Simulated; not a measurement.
# CrRb2F6, PBE +U: a self-consistent calculation at fixed positions

Program: an electronic-structure code (development build), plane waves with its own PAW datasets. The cell is a known structure type with other elements put in, at an estimated volume. It was generated, and needn't be a real material.

## Input

Lengths are in Å, energies in eV and positions fractional. Keys for the starting density, mixing and convergence are left out.

```yaml
crystal:
  lattice:
    - [0.0, 4.25949772, 4.25949772]
    - [4.25949772, 0.0, 4.25949772]
    - [4.25949772, 4.25949772, 0.0]
  atoms:
    - { symbol: Cr, position: [0.0, 0.0, 0.0], spin: 2.0 }
    - { symbol: Rb, position: [0.25, 0.25, 0.25] }
    - { symbol: Rb, position: [0.75, 0.75, 0.75] }
    - { symbol: F, position: [0.781430164, 0.218569836, 0.218569836] }
    - { symbol: F, position: [0.218569836, 0.781430164, 0.781430164] }
    - { symbol: F, position: [0.218569836, 0.781430164, 0.218569836] }
    - { symbol: F, position: [0.781430164, 0.218569836, 0.781430164] }
    - { symbol: F, position: [0.218569836, 0.218569836, 0.781430164] }
    - { symbol: F, position: [0.781430164, 0.781430164, 0.218569836] }
kpoints:
  mp_grid: { grid: [4, 4, 4], shift: [0.0, 0.0, 0.0] }
magnetization:
  spin_polarized: true
scf:
  occupations: { method: fermi_dirac }
hamiltonian:
  pseudopotentials: { kind: paw }
  xc: pbe
  hubbard:
    projectors: all-electron-ortho-atomic
    sites: [{ species: Cr, l: d, u_eff: 5.9 }]
basis:
  ecutwfc: 420
```

## Result

- Free energy: -14766.2146 eV per cell, -1640.6905 eV per atom (its zero depends on the PAW datasets)
- Energy extrapolated to zero smearing: -14766.2146 eV per cell
- Valence electrons: 74
- k-points at the start of the run: 36 (the crystal's symmetry wasn't imposed)
- Spin: collinear
- Total spin moment of the cell: about 2.0 μB

Electrons near each atom are the smooth valence density's integral over a sphere (radii in Å: Cr 1.40, Rb 1.40, F 0.96). The spheres may overlap, only waves up to 11 Å⁻¹ are summed, and the values aren't ionic charges. The spin moments are the program's own, from other spheres that don't overlap.

| Atom | Electrons | Spin moment, μB |
|---|---|---|
| Cr 1 | 14.73 | 1.73 |
| Rb 2 | 7.46 | 0.00 |
| Rb 3 | 7.46 | 0.00 |
| F 4 | 6.71 | -0.02 |
| F 5 | 6.71 | -0.02 |
| F 6 | 6.71 | -0.02 |
| F 7 | 6.71 | -0.02 |
| F 8 | 6.71 | -0.02 |
| F 9 | 6.71 | -0.02 |

Eigenvalues of the Hubbard occupation matrices (spin up; spin down):

- Cr 1 3d: 0.26 0.37 0.37 0.98 0.98; 0.12 0.12 0.15 0.28 0.28

Long-wave Fourier components of the smooth valence density, as its integral over the cell times exp(-iG·r), in electrons:

| h k l | d, Å | Re | Im |
|---|---|---|---|
| 0 0 1 | 4.918 | 19.0 | 0.00 |
| 0 1 0 | 4.918 | 19.0 | 0.00 |
| 1 0 0 | 4.918 | 19.0 | 0.00 |
| 1 1 1 | 4.918 | 19.0 | 0.00 |
| 0 1 1 | 4.260 | 12.6 | 0.00 |
| 1 0 1 | 4.260 | 12.6 | 0.00 |
| 1 1 0 | 4.260 | 12.6 | 0.00 |
| 0 1 -1 | 3.012 | 8.21 | 0.00 |
| 1 0 -1 | 3.012 | 8.21 | 0.00 |
| 1 1 2 | 3.012 | 8.21 | 0.00 |
| 1 2 1 | 3.012 | 8.13 | 0.00 |
| 1 -1 0 | 3.012 | 8.13 | 0.00 |
| 2 1 1 | 3.012 | 8.13 | 0.00 |
| 0 1 2 | 2.569 | 6.51 | 0.00 |

This state isn't known to be the ground state.
